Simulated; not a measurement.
# Sn2Ni2Ti2, r2SCAN with spin-orbit coupling: a self-consistent calculation at fixed positions

Program: an electronic-structure code (development build), plane waves with its own PAW datasets. The cell is a crystal's, with a point defect. It was generated, and needn't be a real material.

## Input

Lengths are in Å, energies in eV and positions fractional. Keys for the starting density, mixing and convergence are left out.

```yaml
crystal:
  lattice:
    - [-2.884399, 5.804173, 2.86877]
    - [2.950423, -0.005356, 2.945506]
    - [2.930629, 2.917983, 0.014438]
  atoms:
    - { symbol: Sn, position: [0.994972, 0.034925, 0.976419] }
    - { symbol: Ni, position: [0.535999, 0.505564, 0.990091], spin: 2, spin_axis: [0.70863, 0.70557, 0.00349] }
    - { symbol: Ti, position: [0.119484, 0.338257, 0.250857], spin: 1, spin_axis: [0.70863, 0.70557, 0.00349] }
    - { symbol: Ti, position: [0.624096, 0.8724, 0.285638], spin: 1, spin_axis: [0.70863, 0.70557, 0.00349] }
    - { symbol: Ni, position: [0.217465, 0.747566, 0.527913], spin: 2, spin_axis: [0.70863, 0.70557, 0.00349] }
    - { symbol: Sn, position: [0.733487, 0.244338, 0.472055] }
kpoints:
  mp_grid: { grid: [3, 5, 5], shift: [0.0, 0.5, 0.0] }
magnetization:
  noncollinear: true
  spin_orbit: true
scf:
  occupations: { method: fermi_dirac }
hamiltonian:
  pseudopotentials: { kind: paw_fr }
  xc: r2scan
basis:
  ecutwfc: 500
```

## Result

- Free energy: -28747.0481 eV per cell, -4791.1747 eV per atom (its zero depends on the PAW datasets)
- Energy extrapolated to zero smearing: -28746.9669 eV per cell
- Valence electrons: 88
- k-points at the start of the run: 75
- Spin: spinor wavefunctions, with every site's spin moment under 0.01 μB

Electrons near each atom are the smooth valence density's integral over a sphere (radii in Å: Sn 1.40, Ni 1.38, Ti 1.40). The spheres may overlap, only waves up to 11 Å⁻¹ are summed, and the values aren't ionic charges.

| Atom | Electrons |
|---|---|
| Sn 1 | 12.87 |
| Ni 2 | 17.78 |
| Ti 3 | 11.40 |
| Ti 4 | 11.58 |
| Ni 5 | 17.71 |
| Sn 6 | 12.90 |

Long-wave Fourier components of the smooth valence density, as its integral over the cell times exp(-iG·r), in electrons:

| h k l | d, Å | Re | Im |
|---|---|---|---|
| 1 0 0 | 6.670 | -1.84 | 0.07 |
| 0 1 0 | 3.544 | -3.98 | 2.72 |
| 0 1 1 | 3.543 | -12.1 | -8.98 |
| 1 0 1 | 3.520 | -1.82 | 8.16 |
| 1 -1 0 | 3.394 | 1.42 | 11.9 |
| 1 1 1 | 3.386 | -0.26 | 8.84 |
| 0 0 1 | 3.364 | -1.61 | -12.5 |
| 2 0 0 | 3.335 | 0.55 | -29.1 |
| 1 -1 -1 | 2.924 | 27.4 | 1.23 |
| 1 1 0 | 2.919 | 27.8 | -3.00 |
| 2 0 1 | 2.911 | 26.5 | 3.74 |
| 2 -1 0 | 2.683 | -7.74 | 11.2 |
| 2 1 1 | 2.675 | -7.01 | 13.2 |
| 1 0 -1 | 2.663 | -9.43 | 6.65 |

This state isn't known to be the ground state.
